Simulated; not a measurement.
# YRh3Ge, r2SCAN: a self-consistent calculation at fixed positions

Program: an electronic-structure code (development build), plane waves with its own PAW datasets. The cell is a known structure type with other elements put in, at an estimated volume. It was generated, and needn't be a real material.

## Input

Lengths are in Å, energies in eV and positions fractional. Keys for the starting density, mixing and convergence are left out.

```yaml
crystal:
  lattice:
    - [4.347674, 0.0, 0.0]
    - [0.0, 4.347674, 0.0]
    - [0.0, 0.0, 4.347674]
  atoms:
    - { symbol: "Y", position: [0.0, 0.0, 0.0] }
    - { symbol: Rh, position: [0.0, 0.5, 0.5], spin: 1.0 }
    - { symbol: Rh, position: [0.5, 0.0, 0.5], spin: 1.0 }
    - { symbol: Rh, position: [0.5, 0.5, 0.0], spin: 1.0 }
    - { symbol: Ge, position: [0.5, 0.5, 0.5] }
kpoints:
  mp_grid: { grid: [4, 4, 4], shift: [0.5, 0.5, 0.5] }
magnetization:
  spin_polarized: true
scf:
  occupations: { method: fermi_dirac, width: 0.1276 }
hamiltonian:
  pseudopotentials: { kind: paw }
  xc: r2scan
basis:
  ecutwfc: 500
```

## Result

- Free energy: -27409.7685 eV per cell, -5481.9537 eV per atom (its zero depends on the PAW datasets)
- Energy extrapolated to zero smearing: -27409.7562 eV per cell
- Valence electrons: 76
- k-points at the start of the run: 4
- Spin: collinear, with every site's spin moment under 0.01 μB

Electrons near each atom are the smooth valence density's integral over a sphere (radii in Å: Y 1.40, Rh 1.40, Ge 1.40). The spheres may overlap, only waves up to 11 Å⁻¹ are summed, and the values aren't ionic charges.

| Atom | Electrons |
|---|---|
| Y 1 | 8.83 |
| Rh 2 | 16.73 |
| Rh 3 | 16.73 |
| Rh 4 | 16.73 |
| Ge 5 | 15.09 |

Long-wave Fourier components of the smooth valence density, as its integral over the cell times exp(-iG·r), in electrons:

| h k l | d, Å | Re | Im |
|---|---|---|---|
| 0 0 1 | 4.348 | -17.7 | 0.00 |
| 0 1 0 | 4.348 | -17.7 | 0.00 |
| 1 0 0 | 4.348 | -17.7 | 0.00 |
| 0 1 1 | 3.074 | 4.11 | 0.00 |
| 0 1 -1 | 3.074 | 4.11 | 0.00 |
| 1 0 1 | 3.074 | 4.11 | 0.00 |
| 1 0 -1 | 3.074 | 4.11 | 0.00 |
| 1 1 0 | 3.074 | 4.11 | 0.00 |
| 1 -1 0 | 3.074 | 4.11 | 0.00 |
| 1 1 1 | 2.510 | 22.5 | 0.00 |
| 1 1 -1 | 2.510 | 22.5 | 0.00 |
| 1 -1 1 | 2.510 | 22.5 | 0.00 |
| 1 -1 -1 | 2.510 | 22.5 | 0.00 |
| 0 0 2 | 2.174 | 33.7 | 0.00 |

This state isn't known to be the ground state.
